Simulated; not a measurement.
# CaF5Pd, a composed functional: a self-consistent calculation at fixed positions

Program: an electronic-structure code (development build), plane waves with its own PAW datasets. The cell is a crystal's, with a point defect. It was generated, and needn't be a real material.

## Input

Lengths are in Å, energies in eV and positions fractional. Keys for the starting density, mixing and convergence are left out.

```yaml
crystal:
  lattice:
    - [2.311706, 4.230586, -0.214927]
    - [-2.648539, 4.425057, -0.016043]
    - [-2.722627, 1.414882, 5.089399]
  atoms:
    - { symbol: Ca, position: [0.498049, 0.984191, 0.526702] }
    - { symbol: F, position: [0.203713, 0.878152, 0.761602] }
    - { symbol: F, position: [0.908439, 0.464211, 0.784325] }
    - { symbol: F, position: [0.598755, 0.138399, 0.803613] }
    - { symbol: F, position: [0.756928, 0.152673, 0.180033] }
    - { symbol: F, position: [0.414997, 0.850736, 0.240074] }
    - { symbol: Pd, position: [0.04752, 0.97256, 0.028727] }
kpoints:
  mp_grid: { grid: [5, 5, 4], shift: [0.5, 0.5, 0.0] }
magnetization:
  spin_polarized: false
scf:
  occupations: { method: fermi_dirac, width: 0.0337 }
  lower_state_search: "off"
hamiltonian:
  pseudopotentials: { kind: paw }
  xc: { exchange: r2scan, correlation: pbe }
basis:
  ecutwfc: 500
```

## Result

- Free energy: -12856.7603 eV per cell, -1836.6800 eV per atom (its zero depends on the PAW datasets)
- Energy extrapolated to zero smearing: -12856.7433 eV per cell
- Valence electrons: 63
- k-points at the start of the run: 51
- Spin: not polarised

Electrons near each atom are the smooth valence density's integral over a sphere (radii in Å: Ca 1.40, F 0.96, Pd 1.40). The spheres may overlap, only waves up to 11 Å⁻¹ are summed, and the values aren't ionic charges.

| Atom | Electrons |
|---|---|
| Ca 1 | 8.64 |
| F 2 | 6.79 |
| F 3 | 6.77 |
| F 4 | 6.74 |
| F 5 | 6.83 |
| F 6 | 6.88 |
| Pd 7 | 18.30 |

Long-wave Fourier components of the smooth valence density, as its integral over the cell times exp(-iG·r), in electrons:

| h k l | d, Å | Re | Im |
|---|---|---|---|
| 0 0 1 | 5.011 | 14.4 | 5.42 |
| 0 1 1 | 4.312 | 11.0 | -7.77 |
| 1 1 0 | 4.209 | 12.1 | -6.73 |
| 1 0 0 | 3.901 | 2.90 | 0.09 |
| 1 0 -1 | 3.782 | 17.2 | -3.57 |
| 0 1 0 | 3.754 | 28.9 | 1.11 |
| 1 1 1 | 3.653 | 18.6 | -5.74 |
| 0 1 2 | 2.933 | 8.97 | -6.56 |
| 1 1 -1 | 2.916 | 19.1 | 6.91 |
| 1 0 1 | 2.662 | 15.1 | 3.59 |
| 1 2 1 | 2.577 | 5.33 | 2.96 |
| 1 0 -2 | 2.550 | 6.13 | -1.46 |
| 0 0 2 | 2.506 | -7.59 | -3.64 |
| 1 -1 -1 | 2.469 | -2.28 | 1.09 |

This state isn't known to be the ground state.
